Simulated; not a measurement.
# B2Co2Ho, PBE: a self-consistent calculation at fixed positions

Program: an electronic-structure code (development build), plane waves with its own PAW datasets. The cell is a known structure type with other elements put in, at an estimated volume. It was generated, and needn't be a real material.

## Input

Lengths are in Å, energies in eV and positions fractional. Keys for the starting density, mixing and convergence are left out.

```yaml
crystal:
  lattice:
    - [0.0, 3.50344792, 0.0]
    - [3.50344792, 0.0, 0.0]
    - [1.75172346, 1.75172346, -4.39531702]
  atoms:
    - { symbol: B, position: [0.38, 0.38, 0.24] }
    - { symbol: B, position: [0.62, 0.62, 0.76] }
    - { symbol: Co, position: [0.75, 0.25, 0.5] }
    - { symbol: Co, position: [0.25, 0.75, 0.5] }
    - { symbol: Ho, position: [0.0, 0.0, 0.0] }
kpoints:
  mp_grid: { grid: [6, 6, 4], shift: [0.5, 0.5, 0.5] }
magnetization:
  spin_polarized: true
scf:
  occupations: { method: fermi_dirac }
hamiltonian:
  pseudopotentials: { kind: paw }
  xc: pbe
basis:
  ecutwfc: 420
```

## Result

- Free energy: -21885.6985 eV per cell, -4377.1397 eV per atom (its zero depends on the PAW datasets)
- Energy extrapolated to zero smearing: -21885.6276 eV per cell
- Valence electrons: 61
- k-points at the start of the run: 72 (the crystal's symmetry wasn't imposed)
- Spin: collinear
- Total spin moment of the cell: about 4.0 μB

Electrons near each atom are the smooth valence density's integral over a sphere (radii in Å: B 1.15, Co 1.39, Ho 1.40). The spheres may overlap, only waves up to 11 Å⁻¹ are summed, and the values aren't ionic charges. The spin moments are the program's own, from other spheres that don't overlap.

| Atom | Electrons | Spin moment, μB |
|---|---|---|
| B 1 | 2.98 | 0.00 |
| B 2 | 2.98 | 0.00 |
| Co 3 | 17.46 | 0.07 |
| Co 4 | 17.46 | 0.07 |
| Ho 5 | 19.08 | 3.81 |

Long-wave Fourier components of the smooth valence density, as its integral over the cell times exp(-iG·r), in electrons:

| h k l | d, Å | Re | Im |
|---|---|---|---|
| 0 0 1 | 4.395 | -12.4 | 0.00 |
| 0 1 0 | 3.255 | 12.0 | 0.00 |
| 1 0 0 | 3.255 | 12.0 | 0.00 |
| 0 1 1 | 3.255 | 12.0 | 0.00 |
| 1 0 1 | 3.255 | 12.0 | 0.00 |
| 1 -1 0 | 2.477 | -9.01 | 0.00 |
| 1 1 1 | 2.477 | -9.01 | 0.00 |
| 0 1 -1 | 2.248 | 11.5 | 0.00 |
| 1 0 -1 | 2.248 | 11.5 | 0.00 |
| 0 1 2 | 2.248 | 11.5 | 0.00 |
| 1 0 2 | 2.248 | 11.5 | 0.00 |
| 0 0 2 | 2.198 | 29.4 | 0.00 |
| 1 1 0 | 2.158 | 30.5 | 0.00 |
| 1 -1 1 | 2.158 | 30.5 | 0.00 |

This state isn't known to be the ground state. An open f shell has many self-consistent states, and a run often ends in a higher one.
